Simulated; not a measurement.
# H8Pd8, PBE: a self-consistent calculation at fixed positions

Program: an electronic-structure code (development build), plane waves with its own PAW datasets. The cell is disordered. It was generated, and needn't be a real material.

## Input

Lengths are in Å, energies in eV and positions fractional. Keys for the starting density, mixing and convergence are left out.

```yaml
crystal:
  lattice:
    - [5.444086, 1.103249, -0.679287]
    - [-0.347346, 4.349757, 0.251238]
    - [0.130898, -1.119445, 5.835429]
  atoms:
    - { symbol: H, position: [0.793595, 0.909782, 0.154285] }
    - { symbol: H, position: [0.863988, 0.739737, 0.563588] }
    - { symbol: H, position: [0.184384, 0.031267, 0.818244] }
    - { symbol: H, position: [0.614483, 0.754543, 0.100912] }
    - { symbol: H, position: [0.440511, 0.745397, 0.546811] }
    - { symbol: H, position: [0.004446, 0.665301, 0.420394] }
    - { symbol: H, position: [0.238832, 0.327683, 0.186752] }
    - { symbol: H, position: [0.787245, 0.174937, 0.221699] }
    - { symbol: Pd, position: [0.618745, 0.986701, 0.407253] }
    - { symbol: Pd, position: [0.235444, 0.855044, 0.144185] }
    - { symbol: Pd, position: [0.063562, 0.094742, 0.514281] }
    - { symbol: Pd, position: [0.865019, 0.971193, 0.852965] }
    - { symbol: Pd, position: [0.902918, 0.491271, 0.099565] }
    - { symbol: Pd, position: [0.457713, 0.227743, 0.96912] }
    - { symbol: Pd, position: [0.673996, 0.471838, 0.693407] }
    - { symbol: Pd, position: [0.217605, 0.607248, 0.708847] }
kpoints:
  mp_grid: { grid: [3, 4, 3], shift: [0.5, 0.5, 0.5] }
magnetization:
  spin_polarized: false
scf:
  occupations: { method: fermi_dirac }
  lower_state_search: "off"
hamiltonian:
  pseudopotentials: { kind: paw }
  xc: pbe
basis:
  ecutwfc: 420
```

## Result

- Free energy: -55903.6596 eV per cell, -3493.9787 eV per atom (its zero depends on the PAW datasets)
- Energy extrapolated to zero smearing: -55903.5674 eV per cell
- Valence electrons: 152
- k-points at the start of the run: 18
- Spin: not polarised

Electrons near each atom are the smooth valence density's integral over a sphere (radii in Å: H 0.66, Pd 1.40). The spheres may overlap, only waves up to 11 Å⁻¹ are summed, and the values aren't ionic charges.

| Atom | Electrons |
|---|---|
| H 1 | 0.66 |
| H 2 | 0.66 |
| H 3 | 0.66 |
| H 4 | 0.60 |
| H 5 | 0.63 |
| H 6 | 0.61 |
| H 7 | 0.59 |
| H 8 | 0.65 |
| Pd 9 | 17.59 |
| Pd 10 | 17.57 |
| Pd 11 | 17.57 |
| Pd 12 | 17.85 |
| Pd 13 | 17.61 |
| Pd 14 | 17.50 |
| Pd 15 | 17.64 |
| Pd 16 | 17.62 |

Long-wave Fourier components of the smooth valence density, as the integral over the cell of the density times exp(-iG·r), in electrons:

| h k l | d, Å | Re | Im |
|---|---|---|---|
| 0 0 1 | 5.847 | 8.80 | 15.0 |
| 1 0 0 | 5.519 | 9.15 | 4.93 |
| 0 1 0 | 4.312 | 12.4 | 0.35 |
| 1 0 -1 | 4.283 | 4.49 | -3.15 |
| 1 0 1 | 3.790 | -6.02 | -2.13 |
| 0 1 -1 | 3.687 | -13.3 | 14.3 |
| 1 1 0 | 3.568 | 12.0 | 6.72 |
| 1 1 -1 | 3.319 | 10.2 | -9.32 |
| 0 1 1 | 3.288 | -6.09 | -16.9 |
| 1 -1 0 | 3.251 | -9.05 | -11.2 |
| 0 0 2 | 2.923 | 5.25 | -12.8 |
| 1 -1 1 | 2.863 | -12.8 | -3.44 |
| 1 1 1 | 2.830 | -18.2 | 28.6 |
| 1 -1 -1 | 2.819 | -4.75 | -41.2 |

This state isn't known to be the ground state.
